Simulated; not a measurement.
# I4SiCu, PBEsol: a self-consistent calculation at fixed positions

Program: an electronic-structure code (development build), plane waves with its own PAW datasets. The cell is a known structure type with other elements put in, at an estimated volume. It was generated, and needn't be a real material.

## Input

Lengths are in Å, energies in eV and positions fractional. Keys for the starting density, mixing and convergence are left out.

```yaml
crystal:
  lattice:
    - [0.0, 6.08958, 0.0]
    - [6.08958, 0.0, 0.0]
    - [3.04479, 3.04479, -5.717497]
  atoms:
    - { symbol: I, position: [0.63705, 0.62495, 0.24778] }
    - { symbol: I, position: [0.37505, 0.88483, 0.75222] }
    - { symbol: I, position: [0.11517, 0.12727, 0.24778] }
    - { symbol: I, position: [0.87273, 0.36295, 0.75222] }
    - { symbol: Si, position: [0.75, 0.25, 0.5] }
    - { symbol: Cu, position: [0.5, 0.5, 0.0] }
kpoints:
  mp_grid: { grid: [4, 4, 3], shift: [0.0, 0.0, 0.0] }
magnetization:
  spin_polarized: false
scf:
  occupations: { method: fermi_dirac }
  lower_state_search: "off"
hamiltonian:
  pseudopotentials: { kind: paw }
  xc: pbesol
total_charge: -2
basis:
  ecutwfc: 420
```

## Result

- Free energy: -36924.7041 eV per cell, -6154.1174 eV per atom (its zero depends on the PAW datasets)
- Energy extrapolated to zero smearing: -36924.6288 eV per cell
- Valence electrons: 93
- k-points at the start of the run: 26
- Spin: not polarised

Electrons near each atom are the smooth valence density's integral over a sphere (radii in Å: I 1.40, Si 1.40, Cu 1.40). The spheres may overlap, only waves up to 11 Å⁻¹ are summed, and the values aren't ionic charges.

| Atom | Electrons |
|---|---|
| I 1 | 15.26 |
| I 2 | 15.26 |
| I 3 | 15.26 |
| I 4 | 15.26 |
| Si 5 | 3.51 |
| Cu 6 | 18.58 |

Long-wave Fourier components of the smooth valence density, as its integral over the cell times exp(-iG·r), in electrons:

| h k l | d, Å | Re | Im |
|---|---|---|---|
| 0 0 1 | 5.718 | 15.5 | 0.00 |
| 0 1 0 | 5.375 | -16.1 | -4.15 |
| 0 1 1 | 5.375 | -16.1 | 4.15 |
| 1 0 0 | 5.375 | -16.1 | 4.15 |
| 1 0 1 | 5.375 | -16.1 | -4.15 |
| 1 1 1 | 4.306 | 14.3 | 0.00 |
| 1 -1 0 | 4.306 | 14.3 | 0.00 |
| 1 1 0 | 3.440 | 16.9 | -45.0 |
| 1 1 2 | 3.440 | 16.9 | 45.0 |
| 1 -1 1 | 3.440 | 16.9 | -44.9 |
| 1 -1 -1 | 3.440 | 16.9 | 45.0 |
| 0 1 2 | 3.231 | -15.9 | -0.11 |
| 0 1 -1 | 3.231 | -15.9 | 0.11 |
| 1 0 2 | 3.231 | -15.9 | 0.11 |

This state isn't known to be the ground state.
